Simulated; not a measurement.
# PHf, r2SCAN with spin-orbit coupling: a self-consistent calculation at fixed positions

Program: an electronic-structure code (development build), plane waves with its own PAW datasets. The cell is a known structure type with other elements put in, at an estimated volume. It was generated, and needn't be a real material.

## Input

Lengths are in Å, energies in eV and positions fractional. Keys for the starting density, mixing and convergence are left out.

```yaml
crystal:
  lattice:
    - [0.0, 2.579328, 2.579328]
    - [2.579328, 0.0, 2.579328]
    - [2.579328, 2.579328, 0.0]
  atoms:
    - { symbol: P, position: [0.0, 0.0, 0.0] }
    - { symbol: Hf, position: [0.5, 0.5, 0.5] }
kpoints:
  mp_grid: { grid: [6, 6, 6], shift: [0.0, 0.0, 0.0] }
magnetization:
  noncollinear: true
  spin_orbit: true
scf:
  occupations: { method: fermi_dirac }
hamiltonian:
  pseudopotentials: { kind: paw_fr }
  xc: r2scan
basis:
  ecutwfc: 500
```

## Result

- Free energy: -16469.1485 eV per cell, -8234.5742 eV per atom (its zero depends on the PAW datasets)
- Energy extrapolated to zero smearing: -16469.1297 eV per cell
- Valence electrons: 31
- k-points at the start of the run: 16
- Spin: spinor wavefunctions, with every site's spin moment under 0.01 μB

Electrons near each atom are the smooth valence density's integral over a sphere (radii in Å: P 1.39, Hf 1.40). The spheres may overlap, only waves up to 11 Å⁻¹ are summed, and the values aren't ionic charges.

| Atom | Electrons |
|---|---|
| P 1 | 5.10 |
| Hf 2 | 24.13 |

Long-wave Fourier components of the smooth valence density, as the integral over the cell of the density times exp(-iG·r), in electrons:

| h k l | d, Å | Re | Im |
|---|---|---|---|
| 0 0 1 | 2.978 | -15.5 | 0.00 |
| 0 1 0 | 2.978 | -15.5 | 0.00 |
| 1 0 0 | 2.978 | -15.5 | 0.00 |
| 1 1 1 | 2.978 | -15.5 | 0.00 |
| 0 1 1 | 2.579 | 16.8 | 0.00 |
| 1 0 1 | 2.579 | 16.8 | 0.00 |
| 1 1 0 | 2.579 | 16.8 | 0.00 |
| 0 1 -1 | 1.824 | 10.9 | 0.00 |
| 1 0 -1 | 1.824 | 10.9 | 0.00 |
| 1 1 2 | 1.824 | 10.9 | 0.00 |
| 1 2 1 | 1.824 | 10.9 | 0.00 |
| 1 -1 0 | 1.824 | 10.9 | 0.00 |
| 2 1 1 | 1.824 | 10.9 | 0.00 |
| 0 1 2 | 1.555 | -8.62 | 0.00 |

This state isn't known to be the ground state.
